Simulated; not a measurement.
# VTaSr2O6, r2SCAN: a self-consistent calculation at fixed positions

Program: an electronic-structure code (development build), plane waves with its own PAW datasets. The cell is a known structure type with other elements put in, at an estimated volume. It was generated, and needn't be a real material.

## Input

Lengths are in Å, energies in eV and positions fractional. Keys for the starting density, mixing and convergence are left out.

```yaml
crystal:
  lattice:
    - [0.0, 4.01558036, 4.01558036]
    - [4.01558036, 0.0, 4.01558036]
    - [4.01558036, 4.01558036, 0.0]
  atoms:
    - { symbol: V, position: [0.0, 0.0, 0.0], spin: 2.0 }
    - { symbol: Ta, position: [0.5, 0.5, 0.5] }
    - { symbol: Sr, position: [0.25, 0.25, 0.25] }
    - { symbol: Sr, position: [0.75, 0.75, 0.75] }
    - { symbol: O, position: [0.747784856, 0.252215144, 0.252215144] }
    - { symbol: O, position: [0.252215144, 0.747784856, 0.747784856] }
    - { symbol: O, position: [0.252215144, 0.747784856, 0.252215144] }
    - { symbol: O, position: [0.747784856, 0.252215144, 0.747784856] }
    - { symbol: O, position: [0.252215144, 0.252215144, 0.747784856] }
    - { symbol: O, position: [0.747784856, 0.747784856, 0.252215144] }
kpoints:
  mp_grid: { grid: [4, 4, 4], shift: [0.0, 0.0, 0.0] }
magnetization:
  spin_polarized: true
scf:
  occupations: { method: fermi_dirac, width: 0.0185 }
hamiltonian:
  pseudopotentials: { kind: paw }
  xc: r2scan
basis:
  ecutwfc: 500
```

## Result

- Free energy: -23399.4659 eV per cell, -2339.9466 eV per atom (its zero depends on the PAW datasets)
- Energy extrapolated to zero smearing: -23399.4656 eV per cell
- Valence electrons: 82
- k-points at the start of the run: 36 (the crystal's symmetry wasn't imposed)
- Spin: collinear
- Total spin moment of the cell: about 2.0 μB

Electrons near each atom are the smooth valence density's integral over a sphere (radii in Å: V 1.40, Ta 1.40, Sr 1.40, O 0.95). The spheres may overlap, only waves up to 11 Å⁻¹ are summed, and the values aren't ionic charges. The spin moments are the program's own, from other spheres that don't overlap.

| Atom | Electrons | Spin moment, μB |
|---|---|---|
| V 1 | 12.65 | 1.50 |
| Ta 2 | 11.91 | 0.03 |
| Sr 3 | 7.99 | 0.00 |
| Sr 4 | 7.99 | 0.00 |
| O 5 | 5.78 | 0.00 |
| O 6 | 5.78 | 0.00 |
| O 7 | 5.77 | 0.00 |
| O 8 | 5.77 | 0.00 |
| O 9 | 5.78 | 0.00 |
| O 10 | 5.78 | 0.00 |

Long-wave Fourier components of the smooth valence density, as its integral over the cell times exp(-iG·r), in electrons:

| h k l | d, Å | Re | Im |
|---|---|---|---|
| 0 0 1 | 4.637 | 0.68 | 0.00 |
| 0 1 0 | 4.637 | 0.70 | 0.00 |
| 1 0 0 | 4.637 | 0.68 | 0.00 |
| 1 1 1 | 4.637 | 0.68 | 0.00 |
| 0 1 1 | 4.016 | 16.3 | 0.00 |
| 1 0 1 | 4.016 | 16.3 | 0.00 |
| 1 1 0 | 4.016 | 16.3 | 0.00 |
| 1 2 1 | 2.839 | 13.8 | 0.00 |
| 2 1 1 | 2.839 | 13.7 | 0.00 |
| 0 1 -1 | 2.839 | 13.8 | 0.00 |
| 1 0 -1 | 2.839 | 13.7 | 0.00 |
| 1 1 2 | 2.839 | 13.7 | 0.00 |
| 1 -1 0 | 2.839 | 13.8 | 0.00 |
| 0 1 2 | 2.421 | 2.17 | 0.00 |

This state isn't known to be the ground state.
